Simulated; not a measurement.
# Rb3Al3Cl2, HSE06: a self-consistent calculation at fixed positions

Program: an electronic-structure code (development build), plane waves with its own PAW datasets. The cell is a known structure type with other elements put in, at an estimated volume. It was generated, and needn't be a real material.

## Input

Lengths are in Å, energies in eV and positions fractional. Keys for the starting density, mixing and convergence are left out.

```yaml
crystal:
  lattice:
    - [3.193805, 5.531831, 0.0]
    - [-3.193805, 5.531831, 0.0]
    - [-3.193805, 1.84394, 7.167844]
  atoms:
    - { symbol: Rb, position: [0.5, 0.0, 0.5] }
    - { symbol: Rb, position: [0.0813, 0.8374, 0.2439] }
    - { symbol: Rb, position: [0.9187, 0.1626, 0.7561] }
    - { symbol: Al, position: [0.5, 0.5, 0.0] }
    - { symbol: Al, position: [0.0, 0.5, 0.0] }
    - { symbol: Al, position: [0.5, 0.0, 0.0] }
    - { symbol: Cl, position: [0.2471, 0.5058, 0.7413] }
    - { symbol: Cl, position: [0.7529, 0.4942, 0.2587] }
kpoints:
  mp_grid: { grid: [2, 2, 2], shift: [0, 0, 0] }
magnetization:
  spin_polarized: false
scf:
  occupations: { method: gaussian, width: 0.0236 }
hamiltonian:
  pseudopotentials: { kind: paw }
  xc: hse06
basis:
  ecutwfc: 420
```

## Result

The hybrid ran on the mesh above. Its free energy and density were then corrected to a 4×4×3 mesh, by adding the change that a PBE run showed between the two meshes.

- Free energy: -13585.3892 eV per cell, -1698.1736 eV per atom (its zero depends on the PAW datasets)
- Valence electrons: 50
- k-points at the start of the run: 4
- Spin: not polarised

Electrons near each atom are the smooth valence density's integral over a sphere (radii in Å: Rb 1.40, Al 1.40, Cl 1.28). The spheres may overlap, only waves up to 11 Å⁻¹ are summed, and the values aren't ionic charges.

| Atom | Electrons |
|---|---|
| Rb 1 | 7.44 |
| Rb 2 | 7.48 |
| Rb 3 | 7.48 |
| Al 4 | 1.79 |
| Al 5 | 1.79 |
| Al 6 | 1.78 |
| Cl 7 | 6.27 |
| Cl 8 | 6.27 |

Long-wave Fourier components of the smooth valence density, as its integral over the cell times exp(-iG·r), in electrons:

| h k l | d, Å | Re | Im |
|---|---|---|---|
| 0 0 1 | 7.168 | -0.43 | 0.00 |
| 1 1 0 | 5.357 | 3.42 | 0.00 |
| 0 1 1 | 5.357 | 3.40 | 0.00 |
| 1 0 0 | 5.357 | 3.42 | 0.00 |
| 0 1 0 | 4.919 | 0.65 | 0.00 |
| 1 0 -1 | 4.919 | 0.70 | 0.00 |
| 1 1 1 | 4.919 | 0.70 | 0.00 |
| 1 1 -1 | 3.855 | 8.46 | 0.00 |
| 0 1 2 | 3.855 | 8.47 | 0.00 |
| 1 0 1 | 3.855 | 8.46 | 0.00 |
| 0 0 2 | 3.584 | -11.1 | 0.00 |
| 1 1 2 | 3.395 | -12.2 | 0.00 |
| 0 1 -1 | 3.395 | -12.3 | 0.00 |
| 1 0 -2 | 3.395 | -12.2 | 0.00 |

This state isn't known to be the ground state.
